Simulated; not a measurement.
# GdRu3B2, HSE06: a self-consistent calculation at fixed positions

Program: an electronic-structure code (development build), plane waves with its own PAW datasets. The cell is a known structure type with other elements put in, at an estimated volume. It was generated, and needn't be a real material.

## Input

Lengths are in Å, energies in eV and positions fractional. Keys for the starting density, mixing and convergence are left out.

```yaml
crystal:
  lattice:
    - [5.492532, 0.0, 0.0]
    - [-2.746266, 4.756673, 0.0]
    - [0.0, 0.0, 3.008648]
  atoms:
    - { symbol: Gd, position: [0.0, 0.0, 0.0], spin: 7.0 }
    - { symbol: Ru, position: [0.5, 0.0, 0.5], spin: 2.0 }
    - { symbol: Ru, position: [0.5, 0.5, 0.5], spin: 2.0 }
    - { symbol: Ru, position: [0.0, 0.5, 0.5], spin: 2.0 }
    - { symbol: B, position: [0.3333, 0.6667, 0.0] }
    - { symbol: B, position: [0.6666, 0.3333, 0.0] }
kpoints:
  mp_grid: { grid: [4, 4, 6], shift: [0, 0, 0] }
magnetization:
  spin_polarized: true
scf:
  occupations: { method: methfessel_paxton, width: 0.0639 }
hamiltonian:
  pseudopotentials: { kind: paw }
  xc: hse06
basis:
  ecutwfc: 420
```

## Result

- Free energy: -27291.2151 eV per cell, -4548.5359 eV per atom (its zero depends on the PAW datasets)
- Energy extrapolated to zero smearing: -27291.2151 eV per cell
- Valence electrons: 72
- k-points at the start of the run: 28
- Spin: collinear
- Total spin moment of the cell: about 6.2 μB

Electrons near each atom are the smooth valence density's integral over a sphere (radii in Å: Gd 1.40, Ru 1.40, B 1.15). The spheres may overlap, only waves up to 11 Å⁻¹ are summed, and the values aren't ionic charges. The spin moments are the program's own, from other spheres that don't overlap.

| Atom | Electrons | Spin moment, μB |
|---|---|---|
| Gd 1 | 15.79 | 7.16 |
| Ru 2 | 15.57 | -0.37 |
| Ru 3 | 15.57 | -0.37 |
| Ru 4 | 15.57 | -0.37 |
| B 5 | 3.17 | 0.03 |
| B 6 | 3.17 | 0.03 |

Long-wave Fourier components of the smooth valence density, as its integral over the cell times exp(-iG·r), in electrons:

| h k l | d, Å | Re | Im |
|---|---|---|---|
| 0 1 0 | 4.757 | -1.15 | 0.00 |
| 1 0 0 | 4.757 | -1.15 | 0.00 |
| 1 -1 0 | 4.757 | -1.15 | 0.00 |
| 0 0 1 | 3.009 | -15.8 | 0.00 |
| 1 1 0 | 2.746 | 2.82 | 0.00 |
| 1 -2 0 | 2.746 | 2.82 | 0.00 |
| 2 -1 0 | 2.746 | 2.82 | 0.00 |
| 0 1 1 | 2.543 | 15.9 | 0.00 |
| 0 1 -1 | 2.543 | 15.9 | 0.00 |
| 1 0 1 | 2.543 | 15.9 | 0.00 |
| 1 0 -1 | 2.543 | 15.9 | 0.00 |
| 1 -1 1 | 2.543 | 15.9 | 0.00 |
| 1 -1 -1 | 2.543 | 15.9 | 0.00 |
| 0 2 0 | 2.378 | 29.6 | 0.00 |

This state isn't known to be the ground state.
